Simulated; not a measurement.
# Rb2Br6Mn2, PBE: a self-consistent calculation at fixed positions

Program: an electronic-structure code (development build), plane waves with its own PAW datasets. The cell is strained, with displaced atoms. It was generated, and needn't be a real material.

## Input

Lengths are in Å, energies in eV and positions fractional. Keys for the starting density, mixing and convergence are left out.

```yaml
crystal:
  lattice:
    - [3.693913, 6.47638, 0.08511]
    - [-3.764161, 6.516938, 0.040075]
    - [0.039489, 0.063374, 6.569451]
  atoms:
    - { symbol: Rb, position: [0.327262, 0.361217, 0.782304] }
    - { symbol: Rb, position: [0.674305, 0.657268, 0.244535] }
    - { symbol: Br, position: [0.150879, 0.150991, 0.192822] }
    - { symbol: Br, position: [0.884655, 0.311014, 0.783632] }
    - { symbol: Br, position: [0.673158, 0.182478, 0.298273] }
    - { symbol: Br, position: [0.888816, 0.852319, 0.723296] }
    - { symbol: Br, position: [0.12742, 0.705898, 0.227146] }
    - { symbol: Br, position: [0.340534, 0.806524, 0.777764] }
    - { symbol: Mn, position: [0.000346, 0.971181, 0.025206] }
    - { symbol: Mn, position: [0.055262, 0.00364, 0.464226] }
kpoints:
  mp_grid: { grid: [3, 3, 3], shift: [0.5, 0.0, 0.0] }
magnetization:
  spin_polarized: false
scf:
  occupations: { method: cold, width: 0.0562 }
  lower_state_search: "off"
hamiltonian:
  pseudopotentials: { kind: paw }
  xc: pbe
basis:
  ecutwfc: 420
```

## Result

- Free energy: -31037.4576 eV per cell, -3103.7458 eV per atom (its zero depends on the PAW datasets)
- Energy extrapolated to zero smearing: -31037.4613 eV per cell
- Valence electrons: 90
- k-points at the start of the run: 14
- Spin: not polarised

Electrons near each atom are the smooth valence density's integral over a sphere (radii in Å: Rb 1.40, Br 1.40, Mn 1.40). The spheres may overlap, only waves up to 11 Å⁻¹ are summed, and the values aren't ionic charges.

| Atom | Electrons |
|---|---|
| Rb 1 | 7.43 |
| Rb 2 | 7.43 |
| Br 3 | 6.19 |
| Br 4 | 6.05 |
| Br 5 | 6.05 |
| Br 6 | 6.11 |
| Br 7 | 6.28 |
| Br 8 | 6.06 |
| Mn 9 | 14.57 |
| Mn 10 | 14.19 |

Long-wave Fourier components of the smooth valence density, as its integral over the cell times exp(-iG·r), in electrons:

| h k l | d, Å | Re | Im |
|---|---|---|---|
| 0 0 1 | 6.568 | 4.32 | -4.82 |
| 0 1 0 | 6.498 | 26.0 | 2.91 |
| 1 1 0 | 6.495 | 29.7 | -2.36 |
| 1 0 0 | 6.437 | 30.1 | -5.60 |
| 1 1 1 | 4.664 | -4.52 | -0.48 |
| 1 0 1 | 4.644 | 6.70 | -4.33 |
| 0 1 -1 | 4.622 | -4.14 | 7.37 |
| 0 1 1 | 4.617 | 1.46 | -4.25 |
| 1 1 -1 | 4.574 | 4.57 | 6.45 |
| 1 0 -1 | 4.552 | -2.55 | 3.31 |
| 1 2 0 | 3.763 | 24.5 | 0.84 |
| 1 -1 0 | 3.729 | 25.5 | -5.69 |
| 2 1 0 | 3.727 | 23.4 | -5.11 |
| 0 0 2 | 3.284 | -6.67 | 3.07 |

This state isn't known to be the ground state.
